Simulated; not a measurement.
# Tl2P2Cs2, a composed functional: a self-consistent calculation at fixed positions

Program: an electronic-structure code (development build), plane waves with its own PAW datasets. The cell is a known structure type with other elements put in, at an estimated volume. It was generated, and needn't be a real material.

## Input

Lengths are in Å, energies in eV and positions fractional. Keys for the starting density, mixing and convergence are left out.

```yaml
crystal:
  lattice:
    - [4.620502, 0.0, 0.0]
    - [0.0, 4.620502, 0.0]
    - [0.0, 0.0, 8.616056]
  atoms:
    - { symbol: Tl, position: [0.0, 0.0, 0.0] }
    - { symbol: Tl, position: [0.5, 0.5, 0.0] }
    - { symbol: P, position: [0.0, 0.5, 0.1764] }
    - { symbol: P, position: [0.5, 0.0, 0.8236] }
    - { symbol: Cs, position: [0.0, 0.5, 0.6414] }
    - { symbol: Cs, position: [0.5, 0.0, 0.3586] }
kpoints:
  mp_grid: { grid: [4, 4, 2], shift: [0.0, 0.0, 0.5] }
magnetization:
  spin_polarized: false
scf:
  occupations: { method: fermi_dirac }
  lower_state_search: "off"
hamiltonian:
  pseudopotentials: { kind: paw }
  xc: { exchange: { slater: 0.54, rpw86: 0.46 }, correlation: pbe }
total_charge: -1
basis:
  ecutwfc: 420
```

## Result

- Free energy: -35150.1088 eV per cell, -5858.3515 eV per atom (its zero depends on the PAW datasets)
- Energy extrapolated to zero smearing: -35150.0225 eV per cell
- Valence electrons: 55
- k-points at the start of the run: 6
- Spin: not polarised

Electrons near each atom are the smooth valence density's integral over a sphere (radii in Å: Tl 1.40, P 1.39, Cs 1.40). The spheres may overlap, only waves up to 11 Å⁻¹ are summed, and the values aren't ionic charges.

| Atom | Electrons |
|---|---|
| Tl 1 | 11.47 |
| Tl 2 | 11.47 |
| P 3 | 4.40 |
| P 4 | 4.40 |
| Cs 5 | 6.72 |
| Cs 6 | 6.72 |

Long-wave Fourier components of the smooth valence density, as its integral over the cell times exp(-iG·r), in electrons:

| h k l | d, Å | Re | Im |
|---|---|---|---|
| 0 0 1 | 8.616 | 18.2 | 0.00 |
| 0 0 2 | 4.308 | 12.5 | 0.00 |
| 0 1 1 | 4.072 | 0.00 | -1.94 |
| 0 1 -1 | 4.072 | 0.00 | 1.94 |
| 1 0 1 | 4.072 | 0.00 | 1.94 |
| 1 0 -1 | 4.072 | 0.00 | -1.94 |
| 1 1 0 | 3.267 | 3.92 | 0.00 |
| 1 -1 0 | 3.267 | 3.92 | 0.00 |
| 0 1 2 | 3.151 | 0.00 | 9.48 |
| 0 1 -2 | 3.151 | 0.00 | -9.48 |
| 1 0 2 | 3.151 | 0.00 | -9.48 |
| 1 0 -2 | 3.151 | 0.00 | 9.48 |
| 1 1 1 | 3.055 | 16.4 | 0.00 |
| 1 1 -1 | 3.055 | 16.4 | 0.00 |

This state isn't known to be the ground state.
